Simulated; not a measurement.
# K2Ru2Se8Ho4, r2SCAN: a self-consistent calculation at fixed positions

Program: an electronic-structure code (development build), plane waves with its own PAW datasets. The cell is a known structure type with other elements put in, then strained and with its atoms displaced. It was generated, and needn't be a real material.

## Input

Lengths are in Å, energies in eV and positions fractional. Keys for the starting density, mixing and convergence are left out.

```yaml
crystal:
  lattice:
    - [4.057125, -0.00261, -0.0153]
    - [2.032981, -6.887309, 0.023816]
    - [0.053032, 0.064421, -13.928789]
  atoms:
    - { symbol: K, position: [0.088546, 0.797878, 0.756933] }
    - { symbol: K, position: [0.889216, 0.188728, 0.24918] }
    - { symbol: Ru, position: [0.827013, 0.351597, 0.753884] }
    - { symbol: Ru, position: [0.142209, 0.705576, 0.247256] }
    - { symbol: Se, position: [0.251884, 0.496767, 0.395377] }
    - { symbol: Se, position: [0.7286, 0.553097, 0.8912] }
    - { symbol: Se, position: [0.735491, 0.530647, 0.606505] }
    - { symbol: Se, position: [0.273645, 0.487284, 0.112386] }
    - { symbol: Ho, position: [0.370766, 0.282029, 0.937325] }
    - { symbol: Ho, position: [0.645077, 0.729778, 0.421533] }
    - { symbol: Ho, position: [0.66376, 0.742942, 0.063149] }
    - { symbol: Ho, position: [0.381332, 0.276826, 0.560317] }
    - { symbol: Se, position: [0.425551, 0.12956, 0.750213] }
    - { symbol: Se, position: [0.560891, 0.862981, 0.252275] }
    - { symbol: Se, position: [0.993358, 0.004927, 0.992485] }
    - { symbol: Se, position: [0.011616, 0.994938, 0.503645] }
kpoints:
  mp_grid: { grid: [5, 3, 2], shift: [0.5, 0.0, 0.5] }
magnetization:
  spin_polarized: false
scf:
  occupations: { method: fermi_dirac, width: 0.0275 }
  lower_state_search: standard
hamiltonian:
  pseudopotentials: { kind: paw }
  xc: r2scan
basis:
  ecutwfc: 500
```

## Result

- Free energy: -104024.3844 eV per cell, -6501.5240 eV per atom (its zero depends on the PAW datasets)
- Energy extrapolated to zero smearing: -104024.2773 eV per cell
- Valence electrons: 262
- k-points at the start of the run: 15
- Spin: not polarised

Electrons near each atom are the smooth valence density's integral over a sphere (radii in Å: K 1.40, Ru 1.40, Se 1.40, Ho 1.40). The spheres may overlap, only waves up to 11 Å⁻¹ are summed, and the values aren't ionic charges.

| Atom | Electrons |
|---|---|
| K 1 | 7.88 |
| K 2 | 7.86 |
| Ru 3 | 15.18 |
| Ru 4 | 15.44 |
| Se 5 | 15.35 |
| Se 6 | 15.32 |
| Se 7 | 15.27 |
| Se 8 | 15.29 |
| Ho 9 | 18.91 |
| Ho 10 | 19.12 |
| Ho 11 | 18.99 |
| Ho 12 | 18.93 |
| Se 13 | 15.18 |
| Se 14 | 15.65 |
| Se 15 | 15.15 |
| Se 16 | 15.11 |

Long-wave Fourier components of the smooth valence density, as its integral over the cell times exp(-iG·r), in electrons:

| h k l | d, Å | Re | Im |
|---|---|---|---|
| 0 0 1 | 13.928 | 0.95 | -1.20 |
| 0 0 2 | 6.964 | 19.0 | 4.48 |
| 0 1 0 | 6.886 | -26.1 | 9.69 |
| 0 1 -1 | 6.195 | -54.4 | 5.00 |
| 0 1 1 | 6.150 | 57.3 | -2.84 |
| 0 1 -2 | 4.919 | 2.47 | -3.89 |
| 0 1 2 | 4.874 | -6.05 | -4.36 |
| 0 0 3 | 4.643 | -0.39 | 1.57 |
| 1 1 0 | 3.893 | -20.4 | 4.83 |
| 1 0 0 | 3.890 | -19.6 | 4.35 |
| 0 1 -3 | 3.866 | -21.3 | -0.59 |
| 0 1 3 | 3.833 | 25.8 | 8.04 |
| 1 0 1 | 3.756 | -13.0 | 1.24 |
| 1 1 1 | 3.754 | 13.6 | 0.69 |

This state isn't known to be the ground state.
